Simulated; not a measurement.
# Cr4Ni2, a composed functional: a self-consistent calculation at fixed positions

Program: an electronic-structure code (development build), plane waves with its own PAW datasets. The cell is a known structure type with other elements put in, then strained and with its atoms displaced. It was generated, and needn't be a real material.

## Input

Lengths are in Å, energies in eV and positions fractional. Keys for the starting density, mixing and convergence are left out.

```yaml
crystal:
  lattice:
    - [-2.735671, 2.714131, 2.186743]
    - [2.735638, -2.739632, 2.21734]
    - [2.802376, 2.806338, -2.217379]
  atoms:
    - { symbol: Cr, position: [0.648615, 0.145351, 0.820025] }
    - { symbol: Cr, position: [0.151001, 0.330891, 0.51295] }
    - { symbol: Cr, position: [0.33066, 0.836375, 0.157617] }
    - { symbol: Cr, position: [0.853886, 0.669756, 0.499358] }
    - { symbol: Ni, position: [0.260535, 0.251504, 0.999981] }
    - { symbol: Ni, position: [0.75272, 0.74395, 0.977286] }
kpoints:
  mp_grid: { grid: [3, 3, 3], shift: [0, 0, 0] }
magnetization:
  spin_polarized: false
scf:
  occupations: { method: fermi_dirac, width: 0.1006 }
hamiltonian:
  pseudopotentials: { kind: paw }
  xc: { preset: r2scan0, exx: 0.171 }
basis:
  ecutwfc: 500
```

## Result

The hybrid ran on the mesh above. Its free energy and density were then corrected to a 5×5×5 mesh, by adding the change that an r2SCAN run showed between the two meshes.

- Free energy: -25204.4489 eV per cell, -4200.7415 eV per atom (its zero depends on the PAW datasets)
- Valence electrons: 92
- k-points at the start of the run: 14
- Spin: not polarised

Electrons near each atom are the smooth valence density's integral over a sphere (radii in Å: Cr 1.40, Ni 1.38). The spheres may overlap, only waves up to 11 Å⁻¹ are summed, and the values aren't ionic charges.

| Atom | Electrons |
|---|---|
| Cr 1 | 13.79 |
| Cr 2 | 13.75 |
| Cr 3 | 13.77 |
| Cr 4 | 13.75 |
| Ni 5 | 18.91 |
| Ni 6 | 18.91 |

Long-wave Fourier components of the smooth valence density, as its integral over the cell times exp(-iG·r), in electrons:

| h k l | d, Å | Re | Im |
|---|---|---|---|
| 0 0 1 | 3.957 | 19.1 | 3.78 |
| 1 -1 0 | 3.862 | 17.4 | -1.98 |
| 0 1 -1 | 3.462 | 1.44 | 0.38 |
| 0 1 0 | 3.447 | 0.93 | 0.68 |
| 1 0 -1 | 3.446 | -1.93 | -0.50 |
| 1 0 0 | 3.423 | 0.42 | -0.88 |
| 1 -1 -1 | 2.768 | 11.1 | -2.98 |
| 1 -1 1 | 2.760 | 9.02 | 0.11 |
| 1 1 -1 | 2.202 | 5.91 | 3.28 |
| 0 1 -2 | 2.180 | -17.3 | 0.40 |
| 1 0 -2 | 2.178 | 26.2 | -0.96 |
| 0 1 1 | 2.169 | 19.3 | 1.31 |
| 1 0 1 | 2.161 | -24.0 | -1.54 |
| 1 -2 1 | 2.148 | 20.9 | -0.58 |

This state isn't known to be the ground state.
